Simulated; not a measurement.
# Ti2O6Th, PBE: a self-consistent calculation at fixed positions

Program: an electronic-structure code (development build), plane waves with its own PAW datasets. The cell matches entry 2310475 of the Crystallography Open Database, at 1.039 times its volume per atom.

## Input

Lengths are in Å, energies in eV and positions fractional. Keys for the starting density, mixing and convergence are left out.

```yaml
crystal:
  lattice:
    - [0.0, 3.873058, 0.0]
    - [4.974003, -1.936529, 0.0]
    - [-1.536543, 1.936529, -6.242399]
  atoms:
    - { symbol: Ti, position: [0.822, 0.2495, 0.6055] }
    - { symbol: Ti, position: [0.178, 0.7505, 0.3945] }
    - { symbol: O, position: [0.298, 0.185, 0.589] }
    - { symbol: O, position: [0.702, 0.815, 0.411] }
    - { symbol: Th, position: [0.0, 0.0, 0.0] }
    - { symbol: O, position: [0.974, 0.634, 0.686] }
    - { symbol: O, position: [0.026, 0.366, 0.314] }
    - { symbol: O, position: [0.66, 0.203, 0.883] }
    - { symbol: O, position: [0.34, 0.797, 0.117] }
kpoints:
  mp_grid: { grid: [5, 4, 3], shift: [0.0, 0.5, 0.0] }
magnetization:
  spin_polarized: false
scf:
  occupations: { method: cold, width: 0.088 }
  lower_state_search: "off"
hamiltonian:
  pseudopotentials: { kind: paw }
  xc: pbe
basis:
  ecutwfc: 420
```

## Result

- Free energy: -21652.4392 eV per cell, -2405.8266 eV per atom (its zero depends on the PAW datasets)
- Energy extrapolated to zero smearing: -21652.4392 eV per cell
- Valence electrons: 72
- k-points at the start of the run: 30
- Spin: not polarised

Electrons near each atom are the smooth valence density's integral over a sphere (radii in Å: Ti 1.40, O 0.95, Th 1.40). The spheres may overlap, only waves up to 11 Å⁻¹ are summed, and the values aren't ionic charges.

| Atom | Electrons |
|---|---|
| Ti 1 | 11.95 |
| Ti 2 | 11.95 |
| O 3 | 5.71 |
| O 4 | 5.71 |
| Th 5 | 8.54 |
| O 6 | 5.74 |
| O 7 | 5.74 |
| O 8 | 5.75 |
| O 9 | 5.75 |

Long-wave Fourier components of the smooth valence density, as its integral over the cell times exp(-iG·r), in electrons:

| h k l | d, Å | Re | Im |
|---|---|---|---|
| 0 0 1 | 6.242 | -13.1 | 0.00 |
| 0 1 0 | 4.830 | 7.54 | 0.00 |
| 0 1 -1 | 4.357 | -7.61 | 0.00 |
| 1 0 0 | 3.539 | 13.5 | 0.00 |
| 1 -1 1 | 3.539 | 13.5 | 0.00 |
| 0 1 1 | 3.442 | 20.3 | 0.00 |
| 1 0 1 | 3.376 | -16.4 | 0.00 |
| 1 -1 0 | 3.376 | -16.4 | 0.00 |
| 0 0 2 | 3.121 | 6.21 | 0.00 |
| 0 1 -2 | 2.964 | 17.5 | 0.00 |
| 1 0 -1 | 2.849 | 3.57 | 0.00 |
| 1 -1 2 | 2.849 | 3.57 | 0.00 |
| 1 0 2 | 2.608 | -4.71 | 0.00 |
| 1 -1 -1 | 2.608 | -4.71 | 0.00 |

This state isn't known to be the ground state.
